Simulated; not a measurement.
# Mn8Er4, a composed functional: a self-consistent calculation at fixed positions

Program: an electronic-structure code (development build), plane waves with its own PAW datasets. The cell is strained, with displaced atoms. It was generated, and needn't be a real material.

## Input

Lengths are in Å, energies in eV and positions fractional. Keys for the starting density, mixing and convergence are left out.

```yaml
crystal:
  lattice:
    - [2.653276, 4.558332, 0.034698]
    - [-2.715332, 4.59416, -0.002324]
    - [0.060437, 0.030512, 8.735831]
  atoms:
    - { symbol: Mn, position: [0.02785, 0.004778, 0.028674] }
    - { symbol: Mn, position: [0.03515, 0.998088, 0.502262] }
    - { symbol: Mn, position: [0.77901, 0.818379, 0.24797] }
    - { symbol: Mn, position: [0.153859, 0.659686, 0.746467] }
    - { symbol: Mn, position: [0.282464, 0.91111, 0.251122] }
    - { symbol: Mn, position: [0.138834, 0.130564, 0.744189] }
    - { symbol: Mn, position: [0.860082, 0.283001, 0.231837] }
    - { symbol: Mn, position: [0.682017, 0.122125, 0.759569] }
    - { symbol: Er, position: [0.302659, 0.322735, 0.033385] }
    - { symbol: Er, position: [0.679842, 0.656347, 0.54964] }
    - { symbol: Er, position: [0.348335, 0.310271, 0.421325] }
    - { symbol: Er, position: [0.660037, 0.676578, 0.933642] }
kpoints:
  mp_grid: { grid: [4, 4, 2], shift: [0.5, 0.0, 0.0] }
magnetization:
  spin_polarized: false
scf:
  occupations: { method: fermi_dirac, width: 0.0876 }
  lower_state_search: "off"
hamiltonian:
  pseudopotentials: { kind: paw }
  xc: { exchange: { pbe: 0.73, slater: 0.27 }, correlation: lyp }
basis:
  ecutwfc: 420
```

## Result

- Free energy: -78986.3001 eV per cell, -6582.1917 eV per atom (its zero depends on the PAW datasets)
- Energy extrapolated to zero smearing: -78985.2684 eV per cell
- Valence electrons: 208
- k-points at the start of the run: 16
- Spin: not polarised

Electrons near each atom are the smooth valence density's integral over a sphere (radii in Å: Mn 1.40, Er 1.40). The spheres may overlap, only waves up to 11 Å⁻¹ are summed, and the values aren't ionic charges.

| Atom | Electrons |
|---|---|
| Mn 1 | 14.78 |
| Mn 2 | 14.55 |
| Mn 3 | 14.46 |
| Mn 4 | 14.45 |
| Mn 5 | 14.95 |
| Mn 6 | 14.58 |
| Mn 7 | 14.86 |
| Mn 8 | 14.46 |
| Er 9 | 20.17 |
| Er 10 | 20.09 |
| Er 11 | 20.11 |
| Er 12 | 20.13 |

Long-wave Fourier components of the smooth valence density, as its integral over the cell times exp(-iG·r), in electrons:

| h k l | d, Å | Re | Im |
|---|---|---|---|
| 0 0 1 | 8.735 | 2.75 | -1.69 |
| 0 1 0 | 4.658 | 17.4 | -3.58 |
| 1 0 0 | 4.603 | 9.29 | -4.01 |
| 1 1 0 | 4.576 | -6.71 | -11.7 |
| 0 0 2 | 4.367 | 1.73 | 2.63 |
| 0 1 -1 | 4.124 | 8.87 | 3.15 |
| 1 0 1 | 4.099 | -1.40 | -1.79 |
| 0 1 1 | 4.096 | -8.60 | -8.66 |
| 1 1 1 | 4.065 | -7.72 | 4.06 |
| 1 0 -1 | 4.046 | 5.29 | -2.12 |
| 1 1 -1 | 4.042 | 2.48 | -4.38 |
| 0 1 -2 | 3.199 | -22.3 | 4.97 |
| 1 0 2 | 3.193 | -12.2 | -19.7 |
| 0 1 2 | 3.173 | -18.4 | -5.00 |

This state isn't known to be the ground state.
